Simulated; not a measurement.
# GeMg2DyH2, r2SCAN: a self-consistent calculation at fixed positions

Program: an electronic-structure code (development build), plane waves with its own PAW datasets. The cell is a stack of two films. It was generated, and needn't be a real material.

## Input

Lengths are in Å, energies in eV and positions fractional. Keys for the starting density, mixing and convergence are left out.

```yaml
crystal:
  lattice:
    - [4.104253, 0.002361, -0.004274]
    - [2.050082, -3.566373, -0.00053]
    - [-0.007913, -0.003436, 7.604116]
  atoms:
    - { symbol: Ge, position: [0.763375, 0.126004, 0.271067] }
    - { symbol: Mg, position: [0.070851, 0.443765, 0.431203] }
    - { symbol: Mg, position: [0.432619, 0.783889, 0.132656] }
    - { symbol: Dy, position: [0.438225, 0.919324, 0.799739] }
    - { symbol: H, position: [0.7583, 0.293436, 0.883383] }
    - { symbol: H, position: [0.094379, 0.57809, 0.715002] }
kpoints:
  mp_grid: { grid: [5, 5, 3], shift: [0.0, 0.5, 0.5] }
magnetization:
  spin_polarized: false
scf:
  occupations: { method: fermi_dirac }
  lower_state_search: standard
hamiltonian:
  pseudopotentials: { kind: paw }
  xc: r2scan
total_charge: 1
basis:
  ecutwfc: 500
```

## Result

- Free energy: -18808.1995 eV per cell, -3134.6999 eV per atom (its zero depends on the PAW datasets)
- Energy extrapolated to zero smearing: -18808.0220 eV per cell
- Valence electrons: 55
- k-points at the start of the run: 38
- Spin: not polarised

Electrons near each atom are the smooth valence density's integral over a sphere (radii in Å: Ge 1.40, Mg 1.40, Dy 1.40, H 0.66). The spheres may overlap, only waves up to 11 Å⁻¹ are summed, and the values aren't ionic charges.

| Atom | Electrons |
|---|---|
| Ge 1 | 12.96 |
| Mg 2 | 8.83 |
| Mg 3 | 9.01 |
| Dy 4 | 17.65 |
| H 5 | 0.62 |
| H 6 | 0.63 |

Long-wave Fourier components of the smooth valence density, as its integral over the cell times exp(-iG·r), in electrons:

| h k l | d, Å | Re | Im |
|---|---|---|---|
| 0 0 1 | 7.604 | 2.20 | -4.88 |
| 0 0 2 | 3.802 | -19.0 | 10.1 |
| 0 1 0 | 3.568 | 13.2 | 3.54 |
| 1 0 0 | 3.559 | -11.4 | -0.62 |
| 1 1 0 | 3.556 | -6.12 | -10.3 |
| 0 1 1 | 3.231 | 0.97 | 14.1 |
| 0 1 -1 | 3.229 | 18.7 | 4.49 |
| 1 0 -1 | 3.227 | -25.5 | 8.32 |
| 1 1 -1 | 3.223 | -6.03 | 3.65 |
| 1 0 1 | 3.221 | -3.35 | -11.0 |
| 1 1 1 | 3.219 | 15.3 | -23.2 |
| 0 1 2 | 2.603 | -10.3 | 0.51 |
| 1 0 -2 | 2.601 | 12.9 | -10.5 |
| 0 1 -2 | 2.600 | -25.0 | -2.24 |

This state isn't known to be the ground state.
